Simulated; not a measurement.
# Mn12Ga, a composed functional: a self-consistent calculation at fixed positions

Program: an electronic-structure code (development build), plane waves with its own PAW datasets. The cell is a known structure type with other elements put in, at an estimated volume. It was generated, and needn't be a real material.

## Input

Lengths are in Å, energies in eV and positions fractional. Keys for the starting density, mixing and convergence are left out.

```yaml
crystal:
  lattice:
    - [0.0, 0.0, 4.688079]
    - [4.2695, -4.2695, 2.344039]
    - [4.2695, 4.2695, -2.344039]
  atoms:
    - { symbol: Mn, position: [0.5, 0.781, 0.781] }
    - { symbol: Mn, position: [0.281, 0.219, 0.781] }
    - { symbol: Mn, position: [0.5, 0.219, 0.219] }
    - { symbol: Mn, position: [0.719, 0.781, 0.219] }
    - { symbol: Mn, position: [0.5, 0.0, 0.5] }
    - { symbol: Mn, position: [0.5, 0.5, 0.0] }
    - { symbol: Mn, position: [0.0, 0.0, 0.5] }
    - { symbol: Mn, position: [0.0, 0.5, 0.0] }
    - { symbol: Ga, position: [0.0, 0.0, 0.0] }
    - { symbol: Mn, position: [0.0, 0.349, 0.349] }
    - { symbol: Mn, position: [0.349, 0.651, 0.349] }
    - { symbol: Mn, position: [0.0, 0.651, 0.651] }
    - { symbol: Mn, position: [0.651, 0.349, 0.651] }
kpoints:
  mp_grid: { grid: [5, 3, 3], shift: [0.5, 0.0, 0.0] }
magnetization:
  spin_polarized: false
scf:
  occupations: { method: gaussian, width: 0.1531 }
  lower_state_search: "off"
hamiltonian:
  pseudopotentials: { kind: paw }
  xc:
    exchange: { pbe: { weight: 1.0, kappa: 1.244, mu: 0.2421 } }
    correlation: { pbe: { weight: 1.0, beta: 0.0319 } }
basis:
  ecutwfc: 420
```

## Result

- Free energy: -50829.6867 eV per cell, -3909.9759 eV per atom (its zero depends on the PAW datasets)
- Energy extrapolated to zero smearing: -50829.5538 eV per cell
- Valence electrons: 193
- k-points at the start of the run: 16
- Spin: not polarised

Electrons near each atom are the smooth valence density's integral over a sphere (radii in Å: Mn 1.40, Ga 1.40). The spheres may overlap, only waves up to 11 Å⁻¹ are summed, and the values aren't ionic charges.

| Atom | Electrons |
|---|---|
| Mn 1 | 14.80 |
| Mn 2 | 14.80 |
| Mn 3 | 14.80 |
| Mn 4 | 14.80 |
| Mn 5 | 15.07 |
| Mn 6 | 15.07 |
| Mn 7 | 15.07 |
| Mn 8 | 15.07 |
| Ga 9 | 11.76 |
| Mn 10 | 14.61 |
| Mn 11 | 14.61 |
| Mn 12 | 14.61 |
| Mn 13 | 14.61 |

Long-wave Fourier components of the smooth valence density, as its integral over the cell times exp(-iG·r), in electrons:

| h k l | d, Å | Re | Im |
|---|---|---|---|
| 0 0 1 | 6.038 | -9.49 | 0.00 |
| 0 1 0 | 6.038 | -9.49 | 0.00 |
| 0 1 1 | 4.269 | -20.3 | 0.00 |
| 0 1 -1 | 4.269 | -20.3 | 0.00 |
| 1 0 0 | 4.109 | -8.47 | 0.00 |
| 1 0 -1 | 4.109 | -8.47 | 0.00 |
| 1 1 0 | 4.109 | -8.47 | 0.00 |
| 1 1 -1 | 4.109 | -8.47 | 0.00 |
| 0 0 2 | 3.019 | -1.20 | 0.00 |
| 0 2 0 | 3.019 | -1.20 | 0.00 |
| 1 0 -2 | 2.961 | 5.49 | 0.00 |
| 1 1 1 | 2.961 | 5.49 | 0.00 |
| 1 1 -2 | 2.961 | 5.49 | 0.00 |
| 1 2 0 | 2.961 | 5.49 | 0.00 |

This state isn't known to be the ground state.
